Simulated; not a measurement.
# Gd4In2Ge4, PBE: a self-consistent calculation at fixed positions

Program: an electronic-structure code (development build), plane waves with its own PAW datasets. The cell matches entry 4000650 of the Crystallography Open Database, at 1.019 times its volume per atom.

## Input

Lengths are in Å, energies in eV and positions fractional. Keys for the starting density, mixing and convergence are left out.

```yaml
crystal:
  lattice:
    - [7.38647855, 0.0, 0.0]
    - [0.0, 7.38647855, 0.0]
    - [0.0, 0.0, 4.25673075]
  atoms:
    - { symbol: Gd, position: [0.17858, 0.67858, 0.5] }
    - { symbol: Gd, position: [0.32142, 0.17858, 0.5] }
    - { symbol: Gd, position: [0.82142, 0.32142, 0.5] }
    - { symbol: Gd, position: [0.67858, 0.82142, 0.5] }
    - { symbol: In, position: [0.0, 0.0, 0.0] }
    - { symbol: In, position: [0.5, 0.5, 0.0] }
    - { symbol: Ge, position: [0.37909, 0.87909, 0.0] }
    - { symbol: Ge, position: [0.12091, 0.37909, 0.0] }
    - { symbol: Ge, position: [0.62091, 0.12091, 0.0] }
    - { symbol: Ge, position: [0.87909, 0.62091, 0.0] }
kpoints:
  mp_grid: { grid: [3, 3, 4], shift: [0.0, 0.0, 0.5] }
magnetization:
  spin_polarized: true
scf:
  occupations: { method: fermi_dirac, width: 0.1167 }
hamiltonian:
  pseudopotentials: { kind: paw }
  xc: pbe
basis:
  ecutwfc: 420
```

## Result

- Free energy: -65711.9380 eV per cell, -6571.1938 eV per atom (its zero depends on the PAW datasets)
- Energy extrapolated to zero smearing: -65711.7786 eV per cell
- Valence electrons: 154
- k-points at the start of the run: 18 (the crystal's symmetry wasn't imposed)
- Spin: collinear
- Total spin moment of the cell: about 0.0 μB

Electrons near each atom are the smooth valence density's integral over a sphere (radii in Å: Gd 1.40, In 1.40, Ge 1.40). The spheres may overlap, only waves up to 11 Å⁻¹ are summed, and the values aren't ionic charges. The spin moments are the program's own, from other spheres that don't overlap.

| Atom | Electrons | Spin moment, μB |
|---|---|---|
| Gd 1 | 15.75 | -6.95 |
| Gd 2 | 15.75 | -6.95 |
| Gd 3 | 15.75 | 6.95 |
| Gd 4 | 15.75 | 6.95 |
| In 5 | 11.45 | 0.00 |
| In 6 | 11.45 | 0.00 |
| Ge 7 | 13.09 | 0.01 |
| Ge 8 | 13.09 | 0.01 |
| Ge 9 | 13.09 | -0.01 |
| Ge 10 | 13.09 | -0.01 |

Long-wave Fourier components of the smooth valence density, as its integral over the cell times exp(-iG·r), in electrons:

| h k l | d, Å | Re | Im |
|---|---|---|---|
| 1 1 0 | 5.223 | -15.4 | 0.00 |
| 1 -1 0 | 5.223 | -15.4 | 0.00 |
| 0 0 1 | 4.257 | 12.0 | 0.00 |
| 0 2 0 | 3.693 | -10.4 | 0.00 |
| 2 0 0 | 3.693 | -10.4 | 0.00 |
| 1 2 0 | 3.303 | -3.40 | 0.00 |
| 1 -2 0 | 3.303 | 3.40 | 0.00 |
| 2 1 0 | 3.303 | 3.40 | 0.00 |
| 2 -1 0 | 3.303 | -3.40 | 0.00 |
| 1 1 1 | 3.300 | 3.36 | 0.00 |
| 1 1 -1 | 3.300 | 3.36 | 0.00 |
| 1 -1 1 | 3.300 | 3.36 | 0.00 |
| 1 -1 -1 | 3.300 | 3.36 | 0.00 |
| 0 2 1 | 2.790 | 40.2 | 0.00 |

This state isn't known to be the ground state.
